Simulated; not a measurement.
# LuBi2O4Br, r2SCAN: a self-consistent calculation at fixed positions

Program: an electronic-structure code (development build), plane waves with its own PAW datasets. The cell is strained, with displaced atoms. It was generated, and needn't be a real material.

## Input

Lengths are in Å, energies in eV and positions fractional. Keys for the starting density, mixing and convergence are left out.

```yaml
crystal:
  lattice:
    - [3.852597, -0.005623, -8.4e-05]
    - [-0.005623, 3.863466, 0.001472]
    - [-0.000199, 0.003495, 9.174064]
  atoms:
    - { symbol: Lu, position: [0.010723, 0.934688, 0.977171] }
    - { symbol: Bi, position: [0.455593, 0.462028, 0.716089] }
    - { symbol: Bi, position: [0.443954, 0.539637, 0.268685] }
    - { symbol: O, position: [0.582831, 0.003472, 0.864993] }
    - { symbol: O, position: [0.978399, 0.443361, 0.846774] }
    - { symbol: O, position: [0.50425, 0.004427, 0.170989] }
    - { symbol: O, position: [0.042112, 0.511492, 0.104899] }
    - { symbol: Br, position: [0.024053, 0.051878, 0.486062] }
kpoints:
  mp_grid: { grid: [5, 5, 2], shift: [0.5, 0.5, 0.0] }
magnetization:
  spin_polarized: false
scf:
  occupations: { method: fermi_dirac }
  lower_state_search: "off"
hamiltonian:
  pseudopotentials: { kind: paw }
  xc: r2scan
basis:
  ecutwfc: 500
```

## Result

- Free energy: -44637.1065 eV per cell, -5579.6383 eV per atom (its zero depends on the PAW datasets)
- Energy extrapolated to zero smearing: -44637.1065 eV per cell
- Valence electrons: 86
- k-points at the start of the run: 26
- Spin: not polarised

Electrons near each atom are the smooth valence density's integral over a sphere (radii in Å: Lu 1.40, Bi 1.40, O 0.95, Br 1.40). The spheres may overlap, only waves up to 11 Å⁻¹ are summed, and the values aren't ionic charges.

| Atom | Electrons |
|---|---|
| Lu 1 | 23.32 |
| Bi 2 | 12.62 |
| Bi 3 | 12.83 |
| O 4 | 5.75 |
| O 5 | 5.73 |
| O 6 | 5.75 |
| O 7 | 5.75 |
| Br 8 | 6.12 |

Long-wave Fourier components of the smooth valence density, as its integral over the cell times exp(-iG·r), in electrons:

| h k l | d, Å | Re | Im |
|---|---|---|---|
| 0 0 1 | 9.174 | 27.3 | 3.00 |
| 0 0 2 | 4.587 | 0.07 | 5.38 |
| 0 1 0 | 3.864 | 3.27 | 4.84 |
| 1 0 0 | 3.853 | 5.50 | -5.90 |
| 0 1 1 | 3.562 | 20.3 | 8.80 |
| 0 1 -1 | 3.560 | 10.9 | 7.16 |
| 1 0 -1 | 3.552 | 22.9 | -3.37 |
| 1 0 1 | 3.552 | 15.6 | 5.84 |
| 0 0 3 | 3.058 | 5.87 | 7.46 |
| 0 1 2 | 2.956 | 27.8 | 13.5 |
| 0 1 -2 | 2.954 | 30.2 | -1.16 |
| 1 0 -2 | 2.950 | 39.0 | -4.42 |
| 1 0 2 | 2.950 | 31.6 | 8.48 |
| 1 -1 0 | 2.732 | 13.4 | 1.02 |

This state isn't known to be the ground state.
